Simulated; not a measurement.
# BaNb3N6, PBE: a self-consistent calculation at fixed positions

Program: an electronic-structure code (development build), plane waves with its own PAW datasets. The cell is a known structure type with other elements put in, at an estimated volume. It was generated, and needn't be a real material.

## Input

Lengths are in Å, energies in eV and positions fractional. Keys for the starting density, mixing and convergence are left out.

```yaml
crystal:
  lattice:
    - [5.712488, 3.298107, 1.164122]
    - [-5.712488, 3.298107, 1.164122]
    - [0.0, -6.596214, 1.164122]
  atoms:
    - { symbol: Ba, position: [0.7871, 0.7871, 0.7871] }
    - { symbol: Nb, position: [0.2862, 0.2863, 0.7965] }
    - { symbol: Nb, position: [0.7965, 0.2862, 0.2863] }
    - { symbol: Nb, position: [0.2863, 0.7965, 0.2862] }
    - { symbol: "N", position: [0.0235, 0.7626, 0.5386] }
    - { symbol: "N", position: [0.5386, 0.0235, 0.7626] }
    - { symbol: "N", position: [0.7626, 0.5386, 0.0235] }
    - { symbol: "N", position: [0.5386, 0.7626, 0.0235] }
    - { symbol: "N", position: [0.7626, 0.0235, 0.5386] }
    - { symbol: "N", position: [0.0235, 0.5386, 0.7626] }
kpoints:
  mp_grid: { grid: [6, 6, 6], shift: [0.0, 0.0, 0.0] }
magnetization:
  spin_polarized: false
scf:
  occupations: { method: cold, width: 0.1469 }
  lower_state_search: "off"
hamiltonian:
  pseudopotentials: { kind: paw }
  xc: pbe
basis:
  ecutwfc: 420
```

## Result

- Free energy: -21905.6599 eV per cell, -2190.5660 eV per atom (its zero depends on the PAW datasets)
- Energy extrapolated to zero smearing: -21905.6599 eV per cell
- Valence electrons: 79
- k-points at the start of the run: 40
- Spin: not polarised

Electrons near each atom are the smooth valence density's integral over a sphere (radii in Å: Ba 1.40, Nb 1.40, N 1.02). The spheres may overlap, only waves up to 11 Å⁻¹ are summed, and the values aren't ionic charges.

| Atom | Electrons |
|---|---|
| Ba 1 | 7.52 |
| Nb 2 | 11.89 |
| Nb 3 | 11.89 |
| Nb 4 | 11.89 |
| N 5 | 4.87 |
| N 6 | 4.87 |
| N 7 | 4.87 |
| N 8 | 4.87 |
| N 9 | 4.87 |
| N 10 | 4.87 |

Long-wave Fourier components of the smooth valence density, as its integral over the cell times exp(-iG·r), in electrons:

| h k l | d, Å | Re | Im |
|---|---|---|---|
| 1 -1 0 | 5.713 | -11.5 | 0.01 |
| 0 1 -1 | 5.713 | -11.5 | 0.01 |
| 1 0 -1 | 5.713 | -11.5 | -0.01 |
| 1 1 -2 | 3.298 | 1.47 | -0.10 |
| 1 -2 1 | 3.298 | 1.47 | -0.10 |
| 2 -1 -1 | 3.298 | 1.47 | 0.10 |
| 1 0 0 | 3.293 | 0.41 | 4.71 |
| 0 0 1 | 3.293 | 0.41 | 4.71 |
| 0 1 0 | 3.293 | 0.41 | 4.71 |
| 2 -2 0 | 2.856 | 15.8 | 0.00 |
| 0 2 -2 | 2.856 | 15.8 | 0.00 |
| 2 0 -2 | 2.856 | 15.8 | 0.00 |
| 1 1 -1 | 2.853 | 6.53 | 15.0 |
| 1 -1 1 | 2.853 | 6.53 | 15.0 |

This state isn't known to be the ground state.
